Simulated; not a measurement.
# C8Sc6Rh2, r2SCAN: a self-consistent calculation at fixed positions

Program: an electronic-structure code (development build), plane waves with its own PAW datasets. The cell is strained, with displaced atoms. It was generated, and needn't be a real material.

## Input

Lengths are in Å, energies in eV and positions fractional. Keys for the starting density, mixing and convergence are left out.

```yaml
crystal:
  lattice:
    - [5.704696, -0.02602, -0.048333]
    - [2.880818, -6.137321, -0.022192]
    - [1.626528, -0.005473, -5.391896]
  atoms:
    - { symbol: C, position: [0.281871, 0.247524, 0.930553] }
    - { symbol: C, position: [0.454488, 0.251238, 0.09012] }
    - { symbol: C, position: [0.703164, 0.74522, 0.072641] }
    - { symbol: C, position: [0.547076, 0.749103, 0.920257] }
    - { symbol: Sc, position: [0.296803, 0.380548, 0.493423] }
    - { symbol: Sc, position: [0.677924, 0.618413, 0.514796] }
    - { symbol: Sc, position: [0.755872, 0.013144, 0.761809] }
    - { symbol: Sc, position: [0.235935, 0.989992, 0.23811] }
    - { symbol: C, position: [0.047951, 0.742724, 0.404427] }
    - { symbol: C, position: [0.219157, 0.72842, 0.594229] }
    - { symbol: C, position: [0.957279, 0.254424, 0.562136] }
    - { symbol: C, position: [0.780646, 0.269289, 0.415258] }
    - { symbol: Rh, position: [0.27342, 0.0174, 0.742817] }
    - { symbol: Rh, position: [0.730854, 0.00057, 0.263261] }
    - { symbol: Sc, position: [0.171909, 0.621022, 0.016198] }
    - { symbol: Sc, position: [0.798703, 0.385718, 0.028029] }
kpoints:
  mp_grid: { grid: [4, 3, 4], shift: [0.0, 0.5, 0.0] }
magnetization:
  spin_polarized: false
scf:
  occupations: { method: gaussian, width: 0.1864 }
  lower_state_search: "off"
hamiltonian:
  pseudopotentials: { kind: paw }
  xc: r2scan
basis:
  ecutwfc: 500
```

## Result

- Free energy: -27696.2332 eV per cell, -1731.0146 eV per atom (its zero depends on the PAW datasets)
- Energy extrapolated to zero smearing: -27696.1966 eV per cell
- Valence electrons: 132
- k-points at the start of the run: 26
- Spin: not polarised

Electrons near each atom are the smooth valence density's integral over a sphere (radii in Å: C 1.06, Sc 1.40, Rh 1.40). The spheres may overlap, only waves up to 11 Å⁻¹ are summed, and the values aren't ionic charges.

| Atom | Electrons |
|---|---|
| C 1 | 4.08 |
| C 2 | 4.05 |
| C 3 | 4.20 |
| C 4 | 4.20 |
| Sc 5 | 9.85 |
| Sc 6 | 9.83 |
| Sc 7 | 9.83 |
| Sc 8 | 9.92 |
| C 9 | 3.94 |
| C 10 | 3.86 |
| C 11 | 4.10 |
| C 12 | 4.14 |
| Rh 13 | 16.65 |
| Rh 14 | 16.64 |
| Sc 15 | 9.81 |
| Sc 16 | 9.83 |

Long-wave Fourier components of the smooth valence density, as its integral over the cell times exp(-iG·r), in electrons:

| h k l | d, Å | Re | Im |
|---|---|---|---|
| 0 1 0 | 6.124 | 19.9 | -1.62 |
| 0 0 1 | 5.378 | -0.42 | -2.73 |
| 1 1 0 | 4.994 | -3.77 | -0.07 |
| 1 0 0 | 4.961 | -2.61 | -0.02 |
| 1 1 1 | 4.287 | 13.5 | -2.70 |
| 1 0 1 | 4.267 | 14.0 | -1.67 |
| 0 1 -1 | 4.043 | -0.33 | -0.46 |
| 0 1 1 | 4.039 | 0.93 | 2.19 |
| 1 2 0 | 3.281 | -3.39 | 1.21 |
| 1 -1 0 | 3.253 | -2.34 | -0.35 |
| 1 1 -1 | 3.246 | -13.9 | 2.73 |
| 1 0 -1 | 3.236 | -12.1 | 2.02 |
| 0 2 0 | 3.062 | 17.4 | -3.14 |
| 1 2 1 | 3.053 | -6.29 | -2.73 |

This state isn't known to be the ground state.
